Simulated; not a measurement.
# NiO2Ag2, a composed functional: a self-consistent calculation at fixed positions

Program: an electronic-structure code (development build), plane waves with its own PAW datasets. The cell is strained, with displaced atoms. It was generated, and needn't be a real material.

## Input

Lengths are in Å, energies in eV and positions fractional. Keys for the starting density, mixing and convergence are left out.

```yaml
crystal:
  lattice:
    - [-0.028161, 2.862957, 0.016518]
    - [2.492839, -1.455867, -0.042977]
    - [-0.729883, 1.394102, -7.697976]
  atoms:
    - { symbol: Ni, position: [0.984694, 0.044966, 0.989603] }
    - { symbol: O, position: [0.468139, 0.684402, 0.871052] }
    - { symbol: O, position: [0.586628, 0.395142, 0.137151] }
    - { symbol: Ag, position: [0.772962, 0.278501, 0.629274] }
    - { symbol: Ag, position: [0.198804, 0.735404, 0.347299] }
kpoints:
  mp_grid: { grid: [5, 4, 1], shift: [0, 0, 0] }
magnetization:
  spin_polarized: false
scf:
  occupations: { method: fermi_dirac, width: 0.0198 }
hamiltonian:
  pseudopotentials: { kind: paw }
  xc: { exchange: pbesol, correlation: pbesol, exx: { coeff: 0.159 } }
basis:
  ecutwfc: 420
```

## Result

The hybrid ran on the mesh above. Its free energy and density were then corrected to a 7×7×3 mesh, by adding the change that a PBEsol run showed between the two meshes.

- Free energy: -22002.3449 eV per cell, -4400.4690 eV per atom (its zero depends on the PAW datasets)
- Valence electrons: 68
- k-points at the start of the run: 11
- Spin: not polarised

Electrons near each atom are the smooth valence density's integral over a sphere (radii in Å: Ni 1.38, O 0.95, Ag 1.40). The spheres may overlap, only waves up to 11 Å⁻¹ are summed, and the values aren't ionic charges.

| Atom | Electrons |
|---|---|
| Ni 1 | 18.91 |
| O 2 | 5.78 |
| O 3 | 5.66 |
| Ag 4 | 18.19 |
| Ag 5 | 18.26 |

Long-wave Fourier components of the smooth valence density, as the integral over the cell of the density times exp(-iG·r), in electrons:

| h k l | d, Å | Re | Im |
|---|---|---|---|
| 0 0 1 | 7.715 | 2.36 | -0.74 |
| 0 0 2 | 3.858 | 8.09 | 1.14 |
| 0 0 3 | 2.572 | 25.0 | 7.20 |
| 1 -1 1 | 2.479 | 18.7 | 7.46 |
| 0 1 0 | 2.471 | 4.28 | -2.08 |
| 1 -1 0 | 2.456 | -7.67 | 1.83 |
| 1 0 0 | 2.443 | 9.99 | 2.80 |
| 0 1 -1 | 2.409 | -1.62 | -2.69 |
| 1 0 1 | 2.406 | -9.29 | -0.63 |
| 0 1 1 | 2.301 | 21.5 | -0.07 |
| 1 -1 2 | 2.275 | 8.69 | 7.03 |
| 1 0 -1 | 2.259 | 17.2 | 1.47 |
| 1 -1 -1 | 2.222 | 30.4 | 4.90 |
| 1 0 2 | 2.175 | 30.4 | 5.79 |

This state isn't known to be the ground state. Spin polarisation was switched off, and a magnetic state may lie much lower.
